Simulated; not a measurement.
# K2S4Ag6, r2SCAN: a self-consistent calculation at fixed positions

Program: an electronic-structure code (development build), plane waves with its own PAW datasets. The cell is a known structure type with other elements put in, then strained and with its atoms displaced. It was generated, and needn't be a real material.

## Input

Lengths are in Å, energies in eV and positions fractional. Keys for the starting density, mixing and convergence are left out.

```yaml
crystal:
  lattice:
    - [0.001403, 4.343938, 0.00624]
    - [8.119342, -2.169345, 0.00967]
    - [3.509817, -0.010787, -8.267318]
  atoms:
    - { symbol: K, position: [0.126128, 0.279744, 0.949496] }
    - { symbol: K, position: [0.897524, 0.738955, 0.039096] }
    - { symbol: S, position: [0.171932, 0.39537, 0.318267] }
    - { symbol: S, position: [0.796246, 0.614315, 0.675167] }
    - { symbol: Ag, position: [0.602665, 0.194674, 0.352712] }
    - { symbol: Ag, position: [0.400204, 0.800517, 0.658682] }
    - { symbol: Ag, position: [0.682997, 0.38077, 0.576918] }
    - { symbol: Ag, position: [0.297916, 0.618908, 0.434899] }
    - { symbol: Ag, position: [0.058599, 0.112084, 0.602204] }
    - { symbol: Ag, position: [0.967956, 0.896759, 0.395175] }
    - { symbol: S, position: [0.521696, 0.0433, 0.768647] }
    - { symbol: S, position: [0.476375, 0.945, 0.23322] }
kpoints:
  mp_grid: { grid: [4, 3, 2], shift: [0.0, 0.0, 0.0] }
magnetization:
  spin_polarized: false
scf:
  occupations: { method: methfessel_paxton, width: 0.0252 }
  lower_state_search: "off"
hamiltonian:
  pseudopotentials: { kind: paw }
  xc: r2scan
basis:
  ecutwfc: 500
```

## Result

- Free energy: -52337.2238 eV per cell, -4361.4353 eV per atom (its zero depends on the PAW datasets)
- Energy extrapolated to zero smearing: -52337.2238 eV per cell
- Valence electrons: 156
- k-points at the start of the run: 14
- Spin: not polarised

Electrons near each atom are the smooth valence density's integral over a sphere (radii in Å: K 1.40, S 1.32, Ag 1.40). The spheres may overlap, only waves up to 11 Å⁻¹ are summed, and the values aren't ionic charges.

| Atom | Electrons |
|---|---|
| K 1 | 7.79 |
| K 2 | 7.79 |
| S 3 | 5.29 |
| S 4 | 5.34 |
| Ag 5 | 18.00 |
| Ag 6 | 18.04 |
| Ag 7 | 18.10 |
| Ag 8 | 18.10 |
| Ag 9 | 18.05 |
| Ag 10 | 18.06 |
| S 11 | 5.32 |
| S 12 | 5.31 |

Long-wave Fourier components of the smooth valence density, as its integral over the cell times exp(-iG·r), in electrons:

| h k l | d, Å | Re | Im |
|---|---|---|---|
| 0 0 1 | 8.273 | -69.2 | 2.12 |
| 0 1 0 | 7.479 | 13.2 | 0.14 |
| 0 1 1 | 7.088 | -4.47 | -0.23 |
| 0 1 -1 | 4.710 | -0.39 | 2.59 |
| 0 1 2 | 4.421 | -12.3 | 1.01 |
| 1 0 0 | 4.173 | -1.49 | -3.32 |
| 1 -1 0 | 4.170 | -7.00 | -1.21 |
| 0 0 2 | 4.136 | 14.3 | 0.13 |
| 0 2 1 | 4.051 | -5.02 | 1.06 |
| 1 -1 -1 | 3.902 | 10.8 | -0.16 |
| 1 0 1 | 3.896 | 9.57 | -1.32 |
| 0 2 0 | 3.740 | -18.4 | 0.67 |
| 1 0 -1 | 3.577 | 4.24 | 4.06 |
| 1 -1 1 | 3.567 | 2.63 | 2.55 |

This state isn't known to be the ground state.
